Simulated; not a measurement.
# NBiCa3, revPBE: a self-consistent calculation at fixed positions

Program: an electronic-structure code (development build), plane waves with its own PAW datasets. The cell matches entry 1527230 of the Crystallography Open Database, at 1.010 times its volume per atom.

## Input

Lengths are in Å, energies in eV and positions fractional. Keys for the starting density, mixing and convergence are left out.

```yaml
crystal:
  lattice:
    - [4.90501, 0.0, 0.0]
    - [0.0, 4.90501, 0.0]
    - [0.0, 0.0, 4.90501]
  atoms:
    - { symbol: "N", position: [0.5, 0.5, 0.5] }
    - { symbol: Bi, position: [0.0, 0.0, 0.0] }
    - { symbol: Ca, position: [0.0, 0.5, 0.5] }
    - { symbol: Ca, position: [0.5, 0.0, 0.5] }
    - { symbol: Ca, position: [0.5, 0.5, 0.0] }
kpoints:
  mp_grid: { grid: [4, 4, 4], shift: [0.5, 0.5, 0.5] }
magnetization:
  spin_polarized: false
scf:
  occupations: { method: cold, width: 0.0344 }
  lower_state_search: "off"
hamiltonian:
  pseudopotentials: { kind: paw }
  xc: revpbe
basis:
  ecutwfc: 420
```

## Result

- Free energy: -18257.5931 eV per cell, -3651.5186 eV per atom (its zero depends on the PAW datasets)
- Energy extrapolated to zero smearing: -18257.5931 eV per cell
- Valence electrons: 50
- k-points at the start of the run: 4
- Spin: not polarised

Electrons near each atom are the smooth valence density's integral over a sphere (radii in Å: N 1.02, Bi 1.40, Ca 1.40). The spheres may overlap, only waves up to 11 Å⁻¹ are summed, and the values aren't ionic charges.

| Atom | Electrons |
|---|---|
| N 1 | 4.74 |
| Bi 2 | 13.00 |
| Ca 3 | 8.52 |
| Ca 4 | 8.52 |
| Ca 5 | 8.52 |

Long-wave Fourier components of the smooth valence density, as its integral over the cell times exp(-iG·r), in electrons:

| h k l | d, Å | Re | Im |
|---|---|---|---|
| 0 0 1 | 4.905 | -0.66 | 0.00 |
| 0 1 0 | 4.905 | -0.66 | 0.00 |
| 1 0 0 | 4.905 | -0.66 | 0.00 |
| 0 1 1 | 3.468 | 6.93 | 0.00 |
| 0 1 -1 | 3.468 | 6.93 | 0.00 |
| 1 0 1 | 3.468 | 6.93 | 0.00 |
| 1 0 -1 | 3.468 | 6.93 | 0.00 |
| 1 1 0 | 3.468 | 6.93 | 0.00 |
| 1 -1 0 | 3.468 | 6.93 | 0.00 |
| 1 1 1 | 2.832 | 20.1 | 0.00 |
| 1 1 -1 | 2.832 | 20.1 | 0.00 |
| 1 -1 1 | 2.832 | 20.1 | 0.00 |
| 1 -1 -1 | 2.832 | 20.1 | 0.00 |
| 0 0 2 | 2.453 | 22.9 | 0.00 |

This state isn't known to be the ground state.
